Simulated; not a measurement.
# Li2Rh2Sn8, BLYP: a self-consistent calculation at fixed positions

Program: an electronic-structure code (development build), plane waves with its own PAW datasets. The cell is a crystal's, with a point defect. It was generated, and needn't be a real material.

## Input

Lengths are in Å, energies in eV and positions fractional. Keys for the starting density, mixing and convergence are left out.

```yaml
crystal:
  lattice:
    - [-0.034221, 6.631195, -0.031198]
    - [6.608889, -0.034221, -0.080543]
    - [3.356808, 3.325398, -5.931893]
  atoms:
    - { symbol: Li, position: [0.982027, 0.981113, 0.990595] }
    - { symbol: Li, position: [0.522601, 0.461938, 0.025424] }
    - { symbol: Rh, position: [0.236378, 0.196335, 0.476116] }
    - { symbol: Sn, position: [0.692948, 0.718592, 0.547363] }
    - { symbol: Sn, position: [0.632819, 0.530336, 0.264818] }
    - { symbol: Rh, position: [0.531202, 0.073526, 0.258807] }
    - { symbol: Sn, position: [0.04102, 0.247573, 0.278723] }
    - { symbol: Sn, position: [0.18993, 0.652019, 0.268526] }
    - { symbol: Sn, position: [0.815785, 0.311186, 0.71703] }
    - { symbol: Sn, position: [0.961302, 0.769661, 0.773307] }
    - { symbol: Sn, position: [0.542529, 0.978661, 0.712412] }
    - { symbol: Sn, position: [0.325501, 0.432474, 0.763725] }
kpoints:
  mp_grid: { grid: [3, 3, 3], shift: [0.0, 0.0, 0.5] }
magnetization:
  spin_polarized: false
scf:
  occupations: { method: fermi_dirac, width: 0.043 }
  lower_state_search: "off"
hamiltonian:
  pseudopotentials: { kind: paw }
  xc: blyp
basis:
  ecutwfc: 420
```

## Result

- Free energy: -61562.5650 eV per cell, -5130.2137 eV per atom (its zero depends on the PAW datasets)
- Energy extrapolated to zero smearing: -61562.5440 eV per cell
- Valence electrons: 152
- k-points at the start of the run: 14
- Spin: not polarised

Electrons near each atom are the smooth valence density's integral over a sphere (radii in Å: Li 1.40, Rh 1.40, Sn 1.40). The spheres may overlap, only waves up to 11 Å⁻¹ are summed, and the values aren't ionic charges.

| Atom | Electrons |
|---|---|
| Li 1 | 2.68 |
| Li 2 | 3.25 |
| Rh 3 | 16.68 |
| Sn 4 | 12.71 |
| Sn 5 | 12.36 |
| Rh 6 | 16.15 |
| Sn 7 | 12.52 |
| Sn 8 | 12.34 |
| Sn 9 | 12.40 |
| Sn 10 | 12.34 |
| Sn 11 | 12.39 |
| Sn 12 | 12.44 |

Long-wave Fourier components of the smooth valence density, as its integral over the cell times exp(-iG·r), in electrons:

| h k l | d, Å | Re | Im |
|---|---|---|---|
| 0 0 1 | 5.875 | -29.0 | -2.61 |
| 0 1 1 | 5.819 | -13.7 | 8.50 |
| 1 0 1 | 5.798 | -9.03 | 7.88 |
| 1 0 0 | 5.751 | -10.2 | 0.76 |
| 0 1 0 | 5.701 | -4.17 | -11.9 |
| 1 -1 0 | 4.705 | 7.78 | 1.36 |
| 1 1 1 | 4.656 | 10.1 | 14.1 |
| 1 1 2 | 3.692 | -14.4 | -18.1 |
| 1 -1 -1 | 3.691 | -11.5 | -6.95 |
| 1 -1 1 | 3.654 | -11.1 | 2.67 |
| 1 1 0 | 3.608 | -20.6 | 2.03 |
| 0 1 2 | 3.405 | 12.7 | 0.58 |
| 1 0 2 | 3.386 | 19.2 | 2.61 |
| 1 0 -1 | 3.358 | 13.7 | -2.59 |

This state isn't known to be the ground state.
